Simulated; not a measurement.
# BiN2Y2, r2SCAN: a self-consistent calculation at fixed positions

Program: an electronic-structure code (development build), plane waves with its own PAW datasets. The cell is a known structure type with other elements put in, then strained and with its atoms displaced. It was generated, and needn't be a real material.

## Input

Lengths are in Å, energies in eV and positions fractional. Keys for the starting density, mixing and convergence are left out.

```yaml
crystal:
  lattice:
    - [-0.000693, 4.026042, -0.005023]
    - [4.07721, -0.000693, 0.08941]
    - [1.88884, 2.021068, -6.774881]
  atoms:
    - { symbol: Bi, position: [0.007929, 0.976505, 0.998165] }
    - { symbol: "N", position: [0.240669, 0.753193, 0.511421] }
    - { symbol: "N", position: [0.744968, 0.246022, 0.490718] }
    - { symbol: "Y", position: [0.353879, 0.371688, 0.30265] }
    - { symbol: "Y", position: [0.681242, 0.685063, 0.698759] }
kpoints:
  mp_grid: { grid: [5, 5, 3], shift: [0.0, 0.5, 0.0] }
magnetization:
  spin_polarized: false
scf:
  occupations: { method: fermi_dirac }
  lower_state_search: "off"
hamiltonian:
  pseudopotentials: { kind: paw }
  xc: r2scan
basis:
  ecutwfc: 500
```

## Result

- Free energy: -20903.3516 eV per cell, -4180.6703 eV per atom (its zero depends on the PAW datasets)
- Energy extrapolated to zero smearing: -20903.2845 eV per cell
- Valence electrons: 47
- k-points at the start of the run: 38
- Spin: not polarised

Electrons near each atom are the smooth valence density's integral over a sphere (radii in Å: Bi 1.40, N 1.02, Y 1.40). The spheres may overlap, only waves up to 11 Å⁻¹ are summed, and the values aren't ionic charges.

| Atom | Electrons |
|---|---|
| Bi 1 | 12.88 |
| N 2 | 4.64 |
| N 3 | 4.62 |
| Y 4 | 8.81 |
| Y 5 | 8.84 |

Long-wave Fourier components of the smooth valence density, as its integral over the cell times exp(-iG·r), in electrons:

| h k l | d, Å | Re | Im |
|---|---|---|---|
| 0 0 1 | 6.812 | -2.41 | 0.24 |
| 0 1 0 | 3.951 | 2.91 | 2.87 |
| 1 0 1 | 3.864 | 1.88 | 0.62 |
| 1 0 0 | 3.858 | 3.29 | 0.27 |
| 0 1 1 | 3.857 | 1.18 | 3.09 |
| 0 0 2 | 3.406 | 7.04 | 0.19 |
| 0 1 -1 | 3.101 | 18.8 | -0.71 |
| 1 0 2 | 3.016 | 16.8 | -1.42 |
| 1 0 -1 | 3.009 | 17.5 | -1.60 |
| 0 1 2 | 2.969 | 18.3 | -0.51 |
| 1 -1 0 | 2.864 | 10.5 | -1.06 |
| 1 1 1 | 2.863 | 10.2 | -2.34 |
| 1 -1 1 | 2.671 | 10.4 | -1.19 |
| 1 1 0 | 2.667 | 9.22 | 2.09 |

This state isn't known to be the ground state.
